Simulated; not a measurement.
# O6Cr2, RPBE +U: a self-consistent calculation at fixed positions

Program: an electronic-structure code (development build), plane waves with its own PAW datasets. The cell is strained, with displaced atoms. It was generated, and needn't be a real material.

## Input

Lengths are in Å, energies in eV and positions fractional. Keys for the starting density, mixing and convergence are left out.

```yaml
crystal:
  lattice:
    - [2.35352657, 4.13829212, 0.06099426]
    - [2.51622296, -4.22934658, -0.05321137]
    - [-0.00933329, -0.0766487, -5.92038641]
  atoms:
    - { symbol: O, position: [0.14818143, 0.43422647, 0.7343198] }
    - { symbol: O, position: [0.45956922, 0.16262243, 0.25668951] }
    - { symbol: Cr, position: [0.87344469, 0.10277489, 0.74682054] }
    - { symbol: Cr, position: [0.10603228, 0.88903024, 0.26582099] }
    - { symbol: O, position: [0.89895261, 0.87907458, 0.99526076] }
    - { symbol: O, position: [0.86048747, 0.85276194, 0.51247244] }
    - { symbol: O, position: [0.67459733, 0.227642, 0.74412794] }
    - { symbol: O, position: [0.20249737, 0.64293169, 0.24302789] }
kpoints:
  mp_grid: { grid: [4, 4, 3], shift: [0.0, 0.5, 0.5] }
magnetization:
  spin_polarized: true
scf:
  occupations: { method: fermi_dirac, width: 0.016 }
hamiltonian:
  pseudopotentials: { kind: paw }
  xc: rpbe
  hubbard:
    projectors: all-electron-ortho-atomic
    sites: [{ species: Cr, l: d, u_eff: 2.72 }]
    double_counting: amf
basis:
  ecutwfc: 420
```

## Result

- Free energy: -10174.4946 eV per cell, -1271.8118 eV per atom (its zero depends on the PAW datasets)
- Energy extrapolated to zero smearing: -10174.4946 eV per cell
- Valence electrons: 64
- k-points at the start of the run: 24
- Spin: collinear, with every site's spin moment under 0.01 μB

Electrons near each atom are the smooth valence density's integral over a sphere (radii in Å: O 0.95, Cr 1.40). The spheres may overlap, only waves up to 11 Å⁻¹ are summed, and the values aren't ionic charges.

| Atom | Electrons |
|---|---|
| O 1 | 5.82 |
| O 2 | 5.71 |
| Cr 3 | 17.68 |
| Cr 4 | 16.64 |
| O 5 | 5.65 |
| O 6 | 5.66 |
| O 7 | 6.24 |
| O 8 | 5.80 |

Long-wave Fourier components of the smooth valence density, as its integral over the cell times exp(-iG·r), in electrons:

| h k l | d, Å | Re | Im |
|---|---|---|---|
| 0 0 1 | 5.919 | -2.15 | 0.60 |
| 0 1 0 | 4.278 | 19.5 | 0.67 |
| 1 -1 0 | 4.181 | 1.79 | -0.48 |
| 1 0 0 | 4.138 | 20.8 | 2.29 |
| 0 1 1 | 3.484 | 18.2 | -2.90 |
| 1 -1 -1 | 3.458 | 25.2 | 0.17 |
| 0 1 -1 | 3.450 | -18.3 | 2.24 |
| 1 0 -1 | 3.418 | 19.6 | -3.82 |
| 1 -1 1 | 3.373 | -25.1 | 0.33 |
| 1 0 1 | 3.365 | -19.5 | 3.19 |
| 0 0 2 | 2.959 | -26.6 | -0.21 |
| 1 -2 0 | 2.459 | 2.47 | -14.5 |
| 1 -1 -2 | 2.446 | 11.1 | -1.62 |
| 0 1 2 | 2.446 | -5.01 | 12.7 |

This state isn't known to be the ground state.
